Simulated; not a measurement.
# Ba2Co2S4Sr2H2Br2, r2SCAN: a self-consistent calculation at fixed positions

Program: an electronic-structure code (development build), plane waves with its own PAW datasets. The cell is a stack of two films. It was generated, and needn't be a real material.

## Input

Lengths are in Å, energies in eV and positions fractional. Keys for the starting density, mixing and convergence are left out.

```yaml
crystal:
  lattice:
    - [4.249341, -0.022298, 0.007068]
    - [-0.022298, 4.24554, 0.001159]
    - [0.027417, 0.004496, 16.463131]
  atoms:
    - { symbol: Ba, position: [0.150716, 0.746435, 0.37079] }
    - { symbol: Ba, position: [0.644381, 0.242721, 0.148007] }
    - { symbol: Co, position: [0.14345, 0.75192, 0.026842] }
    - { symbol: Co, position: [0.641579, 0.234916, 0.49109] }
    - { symbol: S, position: [0.141403, 0.744885, 0.1712] }
    - { symbol: S, position: [0.653802, 0.237971, 0.345469] }
    - { symbol: S, position: [0.645764, 0.745615, 0.544828] }
    - { symbol: S, position: [0.153905, 0.2387, 0.539894] }
    - { symbol: Sr, position: [0.996711, 0.258553, 0.964001] }
    - { symbol: Sr, position: [0.49728, 0.75168, 0.806985] }
    - { symbol: H, position: [0.997993, 0.750416, 0.883451] }
    - { symbol: H, position: [0.504735, 0.263517, 0.887092] }
    - { symbol: Br, position: [0.004826, 0.250164, 0.756442] }
    - { symbol: Br, position: [0.499288, 0.752084, 0.632073] }
kpoints:
  mp_grid: { grid: [4, 4, 2], shift: [0.5, 0.5, 0.0] }
magnetization:
  spin_polarized: false
scf:
  occupations: { method: fermi_dirac }
  lower_state_search: "off"
hamiltonian:
  pseudopotentials: { kind: paw }
  xc: r2scan
basis:
  ecutwfc: 500
```

## Result

- Free energy: -38544.2210 eV per cell, -2753.1586 eV per atom (its zero depends on the PAW datasets)
- Energy extrapolated to zero smearing: -38544.0657 eV per cell
- Valence electrons: 114
- k-points at the start of the run: 16
- Spin: not polarised

Electrons near each atom are the smooth valence density's integral over a sphere (radii in Å: Ba 1.40, Co 1.39, S 1.32, Sr 1.40, H 0.66, Br 1.40). The spheres may overlap, only waves up to 11 Å⁻¹ are summed, and the values aren't ionic charges.

| Atom | Electrons |
|---|---|
| Ba 1 | 7.41 |
| Ba 2 | 7.43 |
| Co 3 | 16.59 |
| Co 4 | 16.96 |
| S 5 | 5.41 |
| S 6 | 5.43 |
| S 7 | 6.63 |
| S 8 | 5.38 |
| Sr 9 | 8.31 |
| Sr 10 | 8.04 |
| H 11 | 0.64 |
| H 12 | 0.66 |
| Br 13 | 6.17 |
| Br 14 | 7.33 |

Long-wave Fourier components of the smooth valence density, as its integral over the cell times exp(-iG·r), in electrons:

| h k l | d, Å | Re | Im |
|---|---|---|---|
| 0 0 1 | 16.463 | -2.88 | -0.99 |
| 0 0 2 | 8.232 | 27.8 | -2.27 |
| 0 0 3 | 5.488 | -7.76 | -10.2 |
| 1 0 0 | 4.249 | 0.21 | -0.46 |
| 0 1 0 | 4.245 | 1.73 | -0.16 |
| 1 0 1 | 4.118 | 22.3 | -23.8 |
| 0 0 4 | 4.116 | 17.6 | -9.99 |
| 0 1 1 | 4.112 | -3.53 | 18.5 |
| 1 0 -1 | 4.111 | 24.0 | -15.4 |
| 0 1 -1 | 4.110 | 0.00 | 19.2 |
| 1 0 2 | 3.781 | 3.22 | 0.91 |
| 0 1 2 | 3.774 | 7.58 | -6.32 |
| 0 1 -2 | 3.772 | -5.23 | -6.00 |
| 1 0 -2 | 3.771 | 8.09 | -0.96 |

This state isn't known to be the ground state.
